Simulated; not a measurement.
# Ni6MnO8, a composed functional: a self-consistent calculation at fixed positions

Program: an electronic-structure code (development build), plane waves with its own PAW datasets. The cell matches entry 9013975 of the Crystallography Open Database, at 1.022 times its volume per atom.

## Input

Lengths are in Å, energies in eV and positions fractional. Keys for the starting density, mixing and convergence are left out.

```yaml
crystal:
  lattice:
    - [0.0, 4.19072485, 4.19072485]
    - [4.19072485, 0.0, 4.19072485]
    - [4.19072485, 4.19072485, 0.0]
  atoms:
    - { symbol: Ni, position: [0.5, 0.0, 0.0] }
    - { symbol: Ni, position: [0.5, 0.0, 0.5] }
    - { symbol: Ni, position: [0.0, 0.5, 0.5] }
    - { symbol: Ni, position: [0.0, 0.5, 0.0] }
    - { symbol: Ni, position: [0.5, 0.5, 0.0] }
    - { symbol: Ni, position: [0.0, 0.0, 0.5] }
    - { symbol: Mn, position: [0.0, 0.0, 0.0] }
    - { symbol: O, position: [0.25, 0.25, 0.25] }
    - { symbol: O, position: [0.75, 0.75, 0.75] }
    - { symbol: O, position: [0.769, 0.231, 0.231] }
    - { symbol: O, position: [0.231, 0.769, 0.231] }
    - { symbol: O, position: [0.231, 0.769, 0.769] }
    - { symbol: O, position: [0.769, 0.231, 0.769] }
    - { symbol: O, position: [0.231, 0.231, 0.769] }
    - { symbol: O, position: [0.769, 0.769, 0.231] }
kpoints:
  mp_grid: { grid: [4, 4, 4], shift: [0.0, 0.0, 0.0] }
magnetization:
  spin_polarized: false
scf:
  occupations: { method: fermi_dirac }
  lower_state_search: "off"
hamiltonian:
  pseudopotentials: { kind: paw }
  xc:
    exchange: { pbe: { weight: 1.0, kappa: 1.219, mu: 0.2221 } }
    correlation: pbe
basis:
  ecutwfc: 420
```

## Result

- Free energy: -43509.2260 eV per cell, -2900.6151 eV per atom (its zero depends on the PAW datasets)
- Energy extrapolated to zero smearing: -43508.9126 eV per cell
- Valence electrons: 171
- k-points at the start of the run: 8
- Spin: not polarised

Electrons near each atom are the smooth valence density's integral over a sphere (radii in Å: Ni 1.38, Mn 1.40, O 0.95). The spheres may overlap, only waves up to 11 Å⁻¹ are summed, and the values aren't ionic charges.

| Atom | Electrons |
|---|---|
| Ni 1 | 17.64 |
| Ni 2 | 17.64 |
| Ni 3 | 17.64 |
| Ni 4 | 17.64 |
| Ni 5 | 17.64 |
| Ni 6 | 17.64 |
| Mn 7 | 15.77 |
| O 8 | 5.65 |
| O 9 | 5.65 |
| O 10 | 5.63 |
| O 11 | 5.63 |
| O 12 | 5.63 |
| O 13 | 5.63 |
| O 14 | 5.63 |
| O 15 | 5.63 |

Long-wave Fourier components of the smooth valence density, as its integral over the cell times exp(-iG·r), in electrons:

| h k l | d, Å | Re | Im |
|---|---|---|---|
| 0 0 1 | 4.839 | 16.4 | 0.00 |
| 0 1 0 | 4.839 | 16.4 | 0.00 |
| 1 0 0 | 4.839 | 16.4 | 0.00 |
| 1 1 1 | 4.839 | 16.4 | 0.00 |
| 0 1 1 | 4.191 | -18.1 | 0.00 |
| 1 0 1 | 4.191 | -18.1 | 0.00 |
| 1 1 0 | 4.191 | -18.1 | 0.00 |
| 0 1 -1 | 2.963 | -16.1 | 0.00 |
| 1 0 -1 | 2.963 | -16.1 | 0.00 |
| 1 1 2 | 2.963 | -16.1 | 0.00 |
| 1 2 1 | 2.963 | -16.1 | 0.00 |
| 1 -1 0 | 2.963 | -16.1 | 0.00 |
| 2 1 1 | 2.963 | -16.1 | 0.00 |
| 1 1 -1 | 2.527 | 8.31 | 0.00 |

This state isn't known to be the ground state.
